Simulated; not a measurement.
# Tb3Sn3Rh3, a composed functional: a self-consistent calculation at fixed positions

Program: an electronic-structure code (development build), plane waves with its own PAW datasets. The cell is a known structure type with other elements put in, at an estimated volume. It was generated, and needn't be a real material.

## Input

Lengths are in Å, energies in eV and positions fractional. Keys for the starting density, mixing and convergence are left out.

```yaml
crystal:
  lattice:
    - [3.736456, 6.471732, 0.0]
    - [-3.736456, 6.471732, 0.0]
    - [0.0, 0.0, 3.900301]
  atoms:
    - { symbol: Tb, position: [0.59278, 0.40722, 0.5] }
    - { symbol: Tb, position: [0.40722, 0.0, 0.5] }
    - { symbol: Tb, position: [0.0, 0.59278, 0.5] }
    - { symbol: Sn, position: [0.2555, 0.7445, 0.0] }
    - { symbol: Sn, position: [0.7445, 0.0, 0.0] }
    - { symbol: Sn, position: [0.0, 0.2555, 0.0] }
    - { symbol: Rh, position: [0.0, 0.0, 0.5] }
    - { symbol: Rh, position: [0.3333, 0.3334, 0.0] }
    - { symbol: Rh, position: [0.6667, 0.6666, 0.0] }
kpoints:
  mp_grid: { grid: [3, 3, 5], shift: [0.0, 0.0, 0.5] }
magnetization:
  spin_polarized: false
scf:
  occupations: { method: gaussian, width: 0.0116 }
  lower_state_search: "off"
hamiltonian:
  pseudopotentials: { kind: paw }
  xc:
    exchange: { pbe: { weight: 1.0, kappa: 1.019, mu: 0.2594 } }
    correlation: pbe
basis:
  ecutwfc: 420
```

## Result

- Free energy: -67476.5119 eV per cell, -7497.3902 eV per atom (its zero depends on the PAW datasets)
- Energy extrapolated to zero smearing: -67476.5114 eV per cell
- Valence electrons: 150
- k-points at the start of the run: 12
- Spin: not polarised

Electrons near each atom are the smooth valence density's integral over a sphere (radii in Å: Tb 1.40, Sn 1.40, Rh 1.40). The spheres may overlap, only waves up to 11 Å⁻¹ are summed, and the values aren't ionic charges.

| Atom | Electrons |
|---|---|
| Tb 1 | 16.93 |
| Tb 2 | 16.94 |
| Tb 3 | 16.93 |
| Sn 4 | 12.41 |
| Sn 5 | 12.41 |
| Sn 6 | 12.41 |
| Rh 7 | 16.44 |
| Rh 8 | 16.30 |
| Rh 9 | 16.30 |

Long-wave Fourier components of the smooth valence density, as its integral over the cell times exp(-iG·r), in electrons:

| h k l | d, Å | Re | Im |
|---|---|---|---|
| 1 0 0 | 6.472 | 0.16 | 0.00 |
| 1 1 0 | 6.472 | 0.16 | 0.00 |
| 0 1 0 | 6.472 | 0.15 | 0.00 |
| 0 0 1 | 3.900 | 1.23 | 0.00 |
| 2 1 0 | 3.736 | 10.2 | 7.35 |
| 1 -1 0 | 3.736 | 10.2 | -7.36 |
| 1 2 0 | 3.736 | 10.2 | -7.36 |
| 1 0 1 | 3.341 | -6.77 | 0.00 |
| 1 0 -1 | 3.341 | -6.77 | 0.00 |
| 1 1 1 | 3.341 | -6.77 | 0.00 |
| 1 1 -1 | 3.341 | -6.77 | 0.00 |
| 0 1 1 | 3.341 | -6.79 | 0.00 |
| 0 1 -1 | 3.341 | -6.79 | 0.00 |
| 2 0 0 | 3.236 | 13.3 | 0.01 |

A later search on this cell and these settings reached a state 12 meV per atom lower, so the state above isn't the ground state.
